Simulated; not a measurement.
# Mg8Nd4, a composed functional: a self-consistent calculation at fixed positions

Program: an electronic-structure code (development build), plane waves with its own PAW datasets. The cell is a known structure type with other elements put in, then strained and with its atoms displaced. It was generated, and needn't be a real material.

## Input

Lengths are in Å, energies in eV and positions fractional. Keys for the starting density, mixing and convergence are left out.

```yaml
crystal:
  lattice:
    - [6.635412, -0.038197, -0.049959]
    - [-3.350785, 5.769003, -0.008874]
    - [-0.080944, -0.063334, 10.662431]
  atoms:
    - { symbol: Mg, position: [0.838736, 0.662746, 0.255287] }
    - { symbol: Mg, position: [0.171464, 0.825749, 0.742955] }
    - { symbol: Mg, position: [0.354428, 0.19068, 0.254521] }
    - { symbol: Mg, position: [0.171687, 0.334641, 0.751251] }
    - { symbol: Mg, position: [0.828112, 0.161926, 0.252906] }
    - { symbol: Mg, position: [0.664409, 0.84075, 0.753263] }
    - { symbol: Nd, position: [0.326907, 0.644683, 0.059149] }
    - { symbol: Nd, position: [0.66323, 0.327849, 0.555351] }
    - { symbol: Nd, position: [0.33158, 0.665617, 0.441606] }
    - { symbol: Nd, position: [0.652291, 0.31671, 0.936555] }
    - { symbol: Mg, position: [0.002084, 0.993353, 0.007057] }
    - { symbol: Mg, position: [0.004287, 0.007367, 0.496268] }
kpoints:
  mp_grid: { grid: [3, 3, 2], shift: [0.0, 0.5, 0.5] }
magnetization:
  spin_polarized: false
scf:
  occupations: { method: fermi_dirac }
  lower_state_search: "off"
hamiltonian:
  pseudopotentials: { kind: paw }
  xc: { exchange: { rpw86: 0.49, pbe: 0.51 }, correlation: pbe }
basis:
  ecutwfc: 420
```

## Result

- Free energy: -44862.7142 eV per cell, -3738.5595 eV per atom (its zero depends on the PAW datasets)
- Energy extrapolated to zero smearing: -44861.2251 eV per cell
- Valence electrons: 136
- k-points at the start of the run: 9
- Spin: not polarised

Electrons near each atom are the smooth valence density's integral over a sphere (radii in Å: Mg 1.40, Nd 1.40). The spheres may overlap, only waves up to 11 Å⁻¹ are summed, and the values aren't ionic charges.

| Atom | Electrons |
|---|---|
| Mg 1 | 8.78 |
| Mg 2 | 8.77 |
| Mg 3 | 8.79 |
| Mg 4 | 8.77 |
| Mg 5 | 8.78 |
| Mg 6 | 8.77 |
| Nd 7 | 11.41 |
| Nd 8 | 11.41 |
| Nd 9 | 11.42 |
| Nd 10 | 11.41 |
| Mg 11 | 8.76 |
| Mg 12 | 8.77 |

Long-wave Fourier components of the smooth valence density, as its integral over the cell times exp(-iG·r), in electrons:

| h k l | d, Å | Re | Im |
|---|---|---|---|
| 0 0 1 | 10.661 | -1.20 | -0.56 |
| 1 -1 0 | 5.776 | 4.09 | 0.64 |
| 0 1 0 | 5.749 | 3.43 | -2.17 |
| 1 0 0 | 5.718 | 2.59 | -0.98 |
| 0 0 2 | 5.330 | -3.66 | 1.48 |
| 1 -1 -1 | 5.094 | 3.68 | 2.38 |
| 0 1 -1 | 5.086 | 2.07 | -1.58 |
| 1 0 -1 | 5.079 | -3.56 | 0.50 |
| 1 -1 1 | 5.063 | -1.45 | -0.71 |
| 0 1 1 | 5.035 | -3.08 | 1.14 |
| 1 0 1 | 4.999 | 2.58 | -1.06 |
| 1 0 -2 | 3.937 | -2.00 | 0.22 |
| 0 1 -2 | 3.932 | -4.69 | -0.59 |
| 1 -1 -2 | 3.931 | -3.68 | 0.05 |

This state isn't known to be the ground state.
